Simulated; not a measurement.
# Ru4Rb6, PBE: a self-consistent calculation at fixed positions

Program: an electronic-structure code (development build), plane waves with its own PAW datasets. The cell is a known structure type with other elements put in, at an estimated volume. It was generated, and needn't be a real material.

## Input

Lengths are in Å, energies in eV and positions fractional. Keys for the starting density, mixing and convergence are left out.

```yaml
crystal:
  lattice:
    - [4.508218, 7.808462, 0.0]
    - [-4.508218, 7.808462, 0.0]
    - [0.0, 0.0, 4.500776]
  atoms:
    - { symbol: Ru, position: [0.0, 0.0, 0.0] }
    - { symbol: Ru, position: [0.0, 0.0, 0.5] }
    - { symbol: Ru, position: [0.3333, 0.3334, 0.25] }
    - { symbol: Ru, position: [0.6666, 0.6667, 0.75] }
    - { symbol: Rb, position: [0.3847, 0.7068, 0.25] }
    - { symbol: Rb, position: [0.2932, 0.0915, 0.75] }
    - { symbol: Rb, position: [0.9085, 0.3847, 0.25] }
    - { symbol: Rb, position: [0.6153, 0.2932, 0.75] }
    - { symbol: Rb, position: [0.7068, 0.9085, 0.25] }
    - { symbol: Rb, position: [0.0915, 0.6153, 0.75] }
kpoints:
  mp_grid: { grid: [3, 3, 4], shift: [0.0, 0.0, 0.0] }
magnetization:
  spin_polarized: false
scf:
  occupations: { method: gaussian, width: 0.0113 }
  lower_state_search: "off"
hamiltonian:
  pseudopotentials: { kind: paw }
  xc: pbe
basis:
  ecutwfc: 420
```

## Result

- Free energy: -43103.4473 eV per cell, -4310.3447 eV per atom (its zero depends on the PAW datasets)
- Energy extrapolated to zero smearing: -43103.4443 eV per cell
- Valence electrons: 118
- k-points at the start of the run: 15
- Spin: not polarised

Electrons near each atom are the smooth valence density's integral over a sphere (radii in Å: Ru 1.40, Rb 1.40). The spheres may overlap, only waves up to 11 Å⁻¹ are summed, and the values aren't ionic charges.

| Atom | Electrons |
|---|---|
| Ru 1 | 15.38 |
| Ru 2 | 15.38 |
| Ru 3 | 14.84 |
| Ru 4 | 14.84 |
| Rb 5 | 7.52 |
| Rb 6 | 7.52 |
| Rb 7 | 7.52 |
| Rb 8 | 7.52 |
| Rb 9 | 7.52 |
| Rb 10 | 7.52 |

Long-wave Fourier components of the smooth valence density, as its integral over the cell times exp(-iG·r), in electrons:

| h k l | d, Å | Re | Im |
|---|---|---|---|
| 0 1 0 | 7.809 | 12.0 | 0.00 |
| 1 0 0 | 7.809 | 12.0 | 0.00 |
| 1 1 0 | 7.809 | 12.0 | 0.00 |
| 1 -1 0 | 4.508 | 37.2 | 0.02 |
| 1 2 0 | 4.508 | 37.2 | -0.01 |
| 2 1 0 | 4.508 | 37.2 | 0.01 |
| 0 2 0 | 3.904 | 8.01 | 0.01 |
| 2 0 0 | 3.904 | 8.01 | -0.01 |
| 2 2 0 | 3.904 | 8.00 | 0.00 |
| 0 1 1 | 3.899 | -11.3 | 0.01 |
| 0 1 -1 | 3.899 | 11.3 | -0.01 |
| 1 0 1 | 3.899 | -11.3 | -0.01 |
| 1 0 -1 | 3.899 | 11.3 | 0.01 |
| 1 1 1 | 3.899 | 11.3 | 0.00 |

This state isn't known to be the ground state.
